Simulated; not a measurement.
# NaBr6YCs2, r2SCAN with spin-orbit coupling: a self-consistent calculation at fixed positions

Program: an electronic-structure code (development build), plane waves with its own PAW datasets. The cell is strained, with displaced atoms. It was generated, and needn't be a real material.

## Input

Lengths are in Å, energies in eV and positions fractional. Keys for the starting density, mixing and convergence are left out.

```yaml
crystal:
  lattice:
    - [0.087674, 5.634579, 5.615893]
    - [5.794425, 0.01259, 5.690978]
    - [5.842438, 5.757676, -0.035423]
  atoms:
    - { symbol: Na, position: [0.465611, 0.517418, 0.497791] }
    - { symbol: Br, position: [0.808837, 0.189055, 0.227426] }
    - { symbol: Br, position: [0.285697, 0.756408, 0.208059] }
    - { symbol: Br, position: [0.221484, 0.718289, 0.74753] }
    - { symbol: Br, position: [0.766921, 0.249118, 0.770258] }
    - { symbol: Br, position: [0.272447, 0.25359, 0.745681] }
    - { symbol: Br, position: [0.723063, 0.775898, 0.255178] }
    - { symbol: "Y", position: [0.993927, 0.02407, 0.978871] }
    - { symbol: Cs, position: [0.252344, 0.260459, 0.229615] }
    - { symbol: Cs, position: [0.75406, 0.709737, 0.764393] }
kpoints:
  mp_grid: { grid: [3, 3, 3], shift: [0.0, 0.0, 0.5] }
magnetization:
  noncollinear: true
  spin_orbit: true
scf:
  occupations: { method: fermi_dirac }
hamiltonian:
  pseudopotentials: { kind: paw_fr }
  xc: r2scan
basis:
  ecutwfc: 500
```

## Result

- Free energy: -33446.0024 eV per cell, -3344.6002 eV per atom (its zero depends on the PAW datasets)
- Energy extrapolated to zero smearing: -33446.0024 eV per cell
- Valence electrons: 80
- k-points at the start of the run: 14
- Spin: spinor wavefunctions, with every site's spin moment under 0.01 μB

Electrons near each atom are the smooth valence density's integral over a sphere (radii in Å: Na 1.40, Br 1.40, Y 1.40, Cs 1.40). The spheres may overlap, only waves up to 11 Å⁻¹ are summed, and the values aren't ionic charges.

| Atom | Electrons |
|---|---|
| Na 1 | 8.34 |
| Br 2 | 6.24 |
| Br 3 | 6.14 |
| Br 4 | 6.13 |
| Br 5 | 6.22 |
| Br 6 | 6.15 |
| Br 7 | 6.12 |
| Y 8 | 8.93 |
| Cs 9 | 6.66 |
| Cs 10 | 6.67 |

Long-wave Fourier components of the smooth valence density, as its integral over the cell times exp(-iG·r), in electrons:

| h k l | d, Å | Re | Im |
|---|---|---|---|
| 0 0 1 | 6.674 | 4.93 | 1.29 |
| 1 1 1 | 6.618 | 0.72 | -1.22 |
| 0 1 0 | 6.601 | 0.67 | -0.21 |
| 1 0 0 | 6.485 | 1.63 | -1.75 |
| 0 1 1 | 5.773 | 15.6 | -6.95 |
| 1 0 1 | 5.688 | 14.5 | 4.34 |
| 1 1 0 | 5.670 | 14.3 | 0.00 |
| 1 1 2 | 4.101 | 15.6 | -0.41 |
| 1 2 1 | 4.060 | 15.7 | -3.54 |
| 0 1 -1 | 4.056 | 14.1 | 1.20 |
| 1 0 -1 | 4.031 | 14.7 | -0.13 |
| 1 -1 0 | 4.005 | 15.0 | 7.96 |
| 2 1 1 | 3.977 | 13.9 | 7.95 |
| 1 2 2 | 3.494 | 0.54 | -0.80 |

This state isn't known to be the ground state.
